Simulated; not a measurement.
# BaB6, a composed functional: a self-consistent calculation at fixed positions

Program: an electronic-structure code (development build), plane waves with its own PAW datasets. The cell is strained, with displaced atoms. It was generated, and needn't be a real material.

## Input

Lengths are in Å, energies in eV and positions fractional. Keys for the starting density, mixing and convergence are left out.

```yaml
crystal:
  lattice:
    - [4.48742, 0.020537, -0.008631]
    - [0.020537, 4.309333, -0.037746]
    - [-0.008631, -0.037746, 4.269457]
  atoms:
    - { symbol: Ba, position: [0.005802, 0.999191, 0.00277] }
    - { symbol: B, position: [0.208096, 0.508038, 0.505153] }
    - { symbol: B, position: [0.510856, 0.220938, 0.502059] }
    - { symbol: B, position: [0.784584, 0.500626, 0.498101] }
    - { symbol: B, position: [0.498972, 0.787496, 0.482905] }
    - { symbol: B, position: [0.495632, 0.50786, 0.2108] }
    - { symbol: B, position: [0.482614, 0.504936, 0.774901] }
kpoints:
  mp_grid: { grid: [3, 3, 3], shift: [0, 0, 0] }
magnetization:
  spin_polarized: false
scf:
  occupations: { method: fermi_dirac }
hamiltonian:
  pseudopotentials: { kind: paw }
  xc: { preset: r2scan0, exx: 0.375 }
basis:
  ecutwfc: 500
```

## Result

The hybrid ran on the mesh above. Its free energy and density were then corrected to a 4×4×4 mesh, by adding the change that an r2SCAN run showed between the two meshes.

- Free energy: -6906.8410 eV per cell, -986.6916 eV per atom (its zero depends on the PAW datasets)
- Valence electrons: 28
- k-points at the start of the run: 14
- Spin: not polarised

Electrons near each atom are the smooth valence density's integral over a sphere (radii in Å: Ba 1.40, B 1.15). The spheres may overlap, only waves up to 11 Å⁻¹ are summed, and the values aren't ionic charges.

| Atom | Electrons |
|---|---|
| Ba 1 | 7.36 |
| B 2 | 3.33 |
| B 3 | 3.43 |
| B 4 | 3.32 |
| B 5 | 3.46 |
| B 6 | 3.44 |
| B 7 | 3.51 |

Long-wave Fourier components of the smooth valence density, as its integral over the cell times exp(-iG·r), in electrons:

| h k l | d, Å | Re | Im |
|---|---|---|---|
| 1 0 0 | 4.487 | -1.82 | -0.36 |
| 0 1 0 | 4.309 | -1.88 | 0.29 |
| 0 0 1 | 4.269 | -1.88 | -0.21 |
| 1 1 0 | 3.122 | 5.50 | 0.02 |
| 1 0 -1 | 3.099 | 5.09 | -0.37 |
| 1 -1 0 | 3.094 | 5.06 | 0.17 |
| 1 0 1 | 3.087 | 5.40 | -0.22 |
| 0 1 -1 | 3.060 | 5.03 | 0.16 |
| 0 1 1 | 3.006 | 5.22 | -0.17 |
| 1 1 -1 | 2.539 | 3.93 | -0.10 |
| 1 -1 1 | 2.517 | 3.81 | -0.02 |
| 1 1 1 | 2.502 | 3.18 | -0.08 |
| 1 -1 -1 | 2.493 | 3.68 | -0.02 |
| 2 0 0 | 2.244 | 3.19 | -0.06 |

This state isn't known to be the ground state.
